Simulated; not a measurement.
# Cs3Bi2V6Cl3, a composed functional: a self-consistent calculation at fixed positions

Program: an electronic-structure code (development build), plane waves with its own PAW datasets. The cell is a known structure type with other elements put in, then strained and with its atoms displaced. It was generated, and needn't be a real material.

## Input

Lengths are in Å, energies in eV and positions fractional. Keys for the starting density, mixing and convergence are left out.

```yaml
crystal:
  lattice:
    - [3.727805, 6.238015, -0.000932]
    - [-3.461432, 6.084225, 0.14347]
    - [-0.175545, 0.100042, 8.691179]
  atoms:
    - { symbol: Cs, position: [0.337629, 0.324034, 0.306957] }
    - { symbol: Cs, position: [0.648611, 0.684018, 0.682722] }
    - { symbol: Bi, position: [0.323927, 0.326611, 0.818629] }
    - { symbol: Bi, position: [0.649219, 0.67293, 0.173145] }
    - { symbol: Cs, position: [0.994216, 0.997579, 0.005833] }
    - { symbol: V, position: [0.160102, 0.161954, 0.670535] }
    - { symbol: V, position: [0.666968, 0.168341, 0.668241] }
    - { symbol: V, position: [0.153763, 0.686376, 0.668837] }
    - { symbol: V, position: [0.333113, 0.833418, 0.330185] }
    - { symbol: V, position: [0.845085, 0.81065, 0.328354] }
    - { symbol: V, position: [0.847882, 0.318084, 0.333956] }
    - { symbol: Cl, position: [0.49101, 0.013291, 0.990827] }
    - { symbol: Cl, position: [0.474493, 0.502135, 0.996774] }
    - { symbol: Cl, position: [0.009042, 0.490755, 0.008347] }
kpoints:
  mp_grid: { grid: [3, 3, 2], shift: [0.5, 0.5, 0.5] }
magnetization:
  spin_polarized: false
scf:
  occupations: { method: fermi_dirac, width: 0.0801 }
  lower_state_search: "off"
hamiltonian:
  pseudopotentials: { kind: paw }
  xc: { exchange: r2scan, correlation: pbesol }
basis:
  ecutwfc: 500
```

## Result

- Free energy: -62700.9253 eV per cell, -4478.6375 eV per atom (its zero depends on the PAW datasets)
- Energy extrapolated to zero smearing: -62700.6915 eV per cell
- Valence electrons: 156
- k-points at the start of the run: 9
- Spin: not polarised

Electrons near each atom are the smooth valence density's integral over a sphere (radii in Å: Cs 1.40, Bi 1.40, V 1.40, Cl 1.28). The spheres may overlap, only waves up to 11 Å⁻¹ are summed, and the values aren't ionic charges.

| Atom | Electrons |
|---|---|
| Cs 1 | 6.73 |
| Cs 2 | 6.72 |
| Bi 3 | 13.39 |
| Bi 4 | 13.32 |
| Cs 5 | 6.71 |
| V 6 | 11.83 |
| V 7 | 11.73 |
| V 8 | 11.75 |
| V 9 | 11.82 |
| V 10 | 11.76 |
| V 11 | 11.73 |
| Cl 12 | 6.44 |
| Cl 13 | 6.36 |
| Cl 14 | 6.34 |

Long-wave Fourier components of the smooth valence density, as its integral over the cell times exp(-iG·r), in electrons:

| h k l | d, Å | Re | Im |
|---|---|---|---|
| 0 0 1 | 8.684 | -2.50 | -0.01 |
| 1 0 0 | 6.324 | -5.50 | -3.12 |
| 1 1 0 | 6.155 | -6.92 | -0.99 |
| 0 1 0 | 6.087 | -4.26 | 0.44 |
| 1 0 -1 | 5.170 | -33.1 | -1.43 |
| 0 1 1 | 5.098 | 16.8 | 1.42 |
| 1 1 1 | 5.081 | -33.1 | 1.33 |
| 1 0 1 | 5.055 | 14.8 | -1.58 |
| 1 1 -1 | 4.965 | 15.9 | 1.22 |
| 0 1 -1 | 4.878 | -33.0 | -2.64 |
| 0 0 2 | 4.342 | -32.4 | -1.32 |
| 2 1 0 | 3.632 | 8.14 | 1.75 |
| 1 0 -2 | 3.619 | -1.95 | 0.21 |
| 0 1 2 | 3.616 | 7.08 | -1.12 |

This state isn't known to be the ground state.
